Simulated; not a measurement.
# W2O4, LDA: a self-consistent calculation at fixed positions

Program: an electronic-structure code (development build), plane waves with its own PAW datasets. The cell is a known structure type with other elements put in, at an estimated volume. It was generated, and needn't be a real material.

## Input

Lengths are in Å, energies in eV and positions fractional. Keys for the starting density, mixing and convergence are left out.

```yaml
crystal:
  lattice:
    - [4.3303946, 0.0, 0.0]
    - [0.0, 4.3303946, 0.0]
    - [0.0, 0.0, 2.81697308]
  atoms:
    - { symbol: W, position: [0.0, 0.0, 0.0] }
    - { symbol: W, position: [0.5, 0.5, 0.5] }
    - { symbol: O, position: [0.307, 0.307, 0.0] }
    - { symbol: O, position: [0.193, 0.807, 0.5] }
    - { symbol: O, position: [0.693, 0.693, 0.0] }
    - { symbol: O, position: [0.807, 0.193, 0.5] }
kpoints:
  mp_grid: { grid: [4, 4, 6], shift: [0.0, 0.0, 0.0] }
magnetization:
  spin_polarized: false
scf:
  occupations: { method: fermi_dirac }
  lower_state_search: "off"
hamiltonian:
  pseudopotentials: { kind: paw }
  xc: lda
basis:
  ecutwfc: 420
```

## Result

- Free energy: -22477.3864 eV per cell, -3746.2311 eV per atom (its zero depends on the PAW datasets)
- Energy extrapolated to zero smearing: -22477.3279 eV per cell
- Valence electrons: 52
- k-points at the start of the run: 24
- Spin: not polarised

Electrons near each atom are the smooth valence density's integral over a sphere (radii in Å: W 1.40, O 0.95). The spheres may overlap, only waves up to 11 Å⁻¹ are summed, and the values aren't ionic charges.

| Atom | Electrons |
|---|---|
| W 1 | 14.76 |
| W 2 | 14.76 |
| O 3 | 6.12 |
| O 4 | 6.12 |
| O 5 | 6.12 |
| O 6 | 6.12 |

Long-wave Fourier components of the smooth valence density, as its integral over the cell times exp(-iG·r), in electrons:

| h k l | d, Å | Re | Im |
|---|---|---|---|
| 1 1 0 | 3.062 | 17.2 | 0.00 |
| 1 -1 0 | 3.062 | 17.2 | 0.00 |
| 0 1 1 | 2.361 | 5.64 | 0.00 |
| 0 1 -1 | 2.361 | 5.64 | 0.00 |
| 1 0 1 | 2.361 | 5.64 | 0.00 |
| 1 0 -1 | 2.361 | 5.64 | 0.00 |
| 0 2 0 | 2.165 | -0.89 | 0.00 |
| 2 0 0 | 2.165 | -0.89 | 0.00 |
| 1 1 1 | 2.073 | -11.2 | 0.00 |
| 1 1 -1 | 2.073 | -11.2 | 0.00 |
| 1 -1 1 | 2.073 | 11.2 | 0.00 |
| 1 -1 -1 | 2.073 | 11.2 | 0.00 |
| 1 2 0 | 1.937 | 7.29 | 0.00 |
| 1 -2 0 | 1.937 | -7.29 | 0.00 |

This state isn't known to be the ground state.
